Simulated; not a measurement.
# P8Sr2, r2SCAN: a self-consistent calculation at fixed positions

Program: an electronic-structure code (development build), plane waves with its own PAW datasets. The cell is a crystal's, with a point defect. It was generated, and needn't be a real material.

## Input

Lengths are in Å, energies in eV and positions fractional. Keys for the starting density, mixing and convergence are left out.

```yaml
crystal:
  lattice:
    - [5.63932, 0.122572, 0.001189]
    - [2.691506, -6.090969, -0.022494]
    - [2.24461, 0.025747, -6.048153]
  atoms:
    - { symbol: P, position: [0.500329, 0.581592, 0.826931] }
    - { symbol: P, position: [0.900427, 0.559852, 0.672963] }
    - { symbol: P, position: [0.513623, 0.406866, 0.154859] }
    - { symbol: Sr, position: [0.067062, 0.435296, 0.293516] }
    - { symbol: Sr, position: [0.070539, 0.87821, 0.748306] }
    - { symbol: P, position: [0.891684, 0.131478, 0.263476] }
    - { symbol: P, position: [0.410291, 0.816718, 0.364196] }
    - { symbol: P, position: [0.801746, 0.81805, 0.193259] }
    - { symbol: P, position: [0.667632, 0.177215, 0.665806] }
    - { symbol: P, position: [0.233592, 0.196065, 0.823913] }
kpoints:
  mp_grid: { grid: [4, 3, 3], shift: [0.0, 0.5, 0.5] }
magnetization:
  spin_polarized: false
scf:
  occupations: { method: fermi_dirac }
  lower_state_search: "off"
hamiltonian:
  pseudopotentials: { kind: paw }
  xc: r2scan
basis:
  ecutwfc: 500
```

## Result

- Free energy: -13178.2100 eV per cell, -1317.8210 eV per atom (its zero depends on the PAW datasets)
- Energy extrapolated to zero smearing: -13178.1254 eV per cell
- Valence electrons: 60
- k-points at the start of the run: 19
- Spin: not polarised

Electrons near each atom are the smooth valence density's integral over a sphere (radii in Å: P 1.39, Sr 1.40). The spheres may overlap, only waves up to 11 Å⁻¹ are summed, and the values aren't ionic charges.

| Atom | Electrons |
|---|---|
| P 1 | 4.70 |
| P 2 | 4.75 |
| P 3 | 4.62 |
| Sr 4 | 8.63 |
| Sr 5 | 8.46 |
| P 6 | 4.39 |
| P 7 | 4.51 |
| P 8 | 4.72 |
| P 9 | 4.51 |
| P 10 | 4.35 |

Long-wave Fourier components of the smooth valence density, as its integral over the cell times exp(-iG·r), in electrons:

| h k l | d, Å | Re | Im |
|---|---|---|---|
| 0 1 0 | 6.148 | -3.01 | 0.70 |
| 0 0 1 | 6.048 | -1.83 | 0.41 |
| 1 0 0 | 4.931 | 8.55 | -0.64 |
| 1 1 0 | 4.781 | 2.21 | 1.33 |
| 1 0 1 | 4.618 | -0.63 | -0.86 |
| 1 1 1 | 4.512 | 1.90 | 9.53 |
| 0 1 1 | 4.328 | -3.84 | 5.06 |
| 0 1 -1 | 4.295 | 2.93 | -6.58 |
| 1 0 -1 | 3.333 | -4.22 | -0.42 |
| 1 -1 0 | 3.307 | 1.13 | -0.34 |
| 1 1 -1 | 3.278 | 2.29 | -5.70 |
| 1 -1 1 | 3.201 | 18.2 | 2.19 |
| 1 2 0 | 3.174 | 8.64 | 4.08 |
| 1 2 1 | 3.097 | -15.1 | -0.49 |

This state isn't known to be the ground state.
